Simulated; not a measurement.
# Ba4Si4N8, PBE: a self-consistent calculation at fixed positions

Program: an electronic-structure code (development build), plane waves with its own PAW datasets. The cell is strained, with displaced atoms. It was generated, and needn't be a real material.

## Input

Lengths are in Å, energies in eV and positions fractional. Keys for the starting density, mixing and convergence are left out.

```yaml
crystal:
  lattice:
    - [5.543083, 0.18041, -0.055022]
    - [2.588696, -5.467462, 0.146842]
    - [0.074466, 0.232822, -7.723665]
  atoms:
    - { symbol: Ba, position: [0.360087, 0.305866, 0.930635] }
    - { symbol: Ba, position: [0.160579, 0.669882, 0.433848] }
    - { symbol: Ba, position: [0.65425, 0.674668, 0.059088] }
    - { symbol: Ba, position: [0.830907, 0.341918, 0.560051] }
    - { symbol: Si, position: [0.036996, 0.892038, 0.84773] }
    - { symbol: Si, position: [0.433084, 0.103599, 0.358074] }
    - { symbol: Si, position: [0.936627, 0.085186, 0.136111] }
    - { symbol: Si, position: [0.549522, 0.905436, 0.635131] }
    - { symbol: "N", position: [0.415872, 0.211395, 0.573399] }
    - { symbol: "N", position: [0.109129, 0.788242, 0.067152] }
    - { symbol: "N", position: [0.583921, 0.797287, 0.415787] }
    - { symbol: "N", position: [0.890571, 0.209624, 0.923177] }
    - { symbol: "N", position: [0.34332, 0.828516, 0.744024] }
    - { symbol: "N", position: [0.162614, 0.209326, 0.242203] }
    - { symbol: "N", position: [0.641643, 0.196886, 0.235726] }
    - { symbol: "N", position: [0.86395, 0.811557, 0.741089] }
kpoints:
  mp_grid: { grid: [4, 3, 3], shift: [0.0, 0.5, 0.0] }
magnetization:
  spin_polarized: false
scf:
  occupations: { method: fermi_dirac, width: 0.0853 }
  lower_state_search: "off"
hamiltonian:
  pseudopotentials: { kind: paw }
  xc: pbe
basis:
  ecutwfc: 420
```

## Result

- Free energy: -29429.2625 eV per cell, -1839.3289 eV per atom (its zero depends on the PAW datasets)
- Energy extrapolated to zero smearing: -29429.2625 eV per cell
- Valence electrons: 96
- k-points at the start of the run: 19
- Spin: not polarised

Electrons near each atom are the smooth valence density's integral over a sphere (radii in Å: Ba 1.40, Si 1.40, N 1.02). The spheres may overlap, only waves up to 11 Å⁻¹ are summed, and the values aren't ionic charges.

| Atom | Electrons |
|---|---|
| Ba 1 | 7.46 |
| Ba 2 | 7.44 |
| Ba 3 | 7.43 |
| Ba 4 | 7.43 |
| Si 5 | 6.30 |
| Si 6 | 5.88 |
| Si 7 | 5.65 |
| Si 8 | 5.77 |
| N 9 | 5.13 |
| N 10 | 5.11 |
| N 11 | 5.11 |
| N 12 | 5.06 |
| N 13 | 5.19 |
| N 14 | 5.06 |
| N 15 | 5.16 |
| N 16 | 5.29 |

Long-wave Fourier components of the smooth valence density, as the integral over the cell of the density times exp(-iG·r), in electrons:

| h k l | d, Å | Re | Im |
|---|---|---|---|
| 0 0 1 | 7.712 | 0.23 | 0.28 |
| 0 1 0 | 5.541 | 7.15 | -0.50 |
| 1 0 0 | 5.084 | -2.00 | -0.06 |
| 1 1 0 | 4.828 | -0.14 | 1.25 |
| 0 1 -1 | 4.635 | 5.32 | -2.07 |
| 0 1 1 | 4.376 | -3.12 | 0.32 |
| 1 0 1 | 4.331 | 5.05 | 1.60 |
| 1 0 -1 | 4.163 | 6.35 | -0.32 |
| 1 1 -1 | 4.114 | 6.94 | -0.71 |
| 1 1 1 | 4.070 | 6.43 | 1.29 |
| 0 0 2 | 3.856 | 5.74 | -0.67 |
| 0 1 -2 | 3.259 | -8.89 | 0.46 |
| 1 -1 0 | 3.168 | -1.50 | -2.36 |
| 1 0 2 | 3.138 | 3.00 | 0.89 |

This state isn't known to be the ground state.
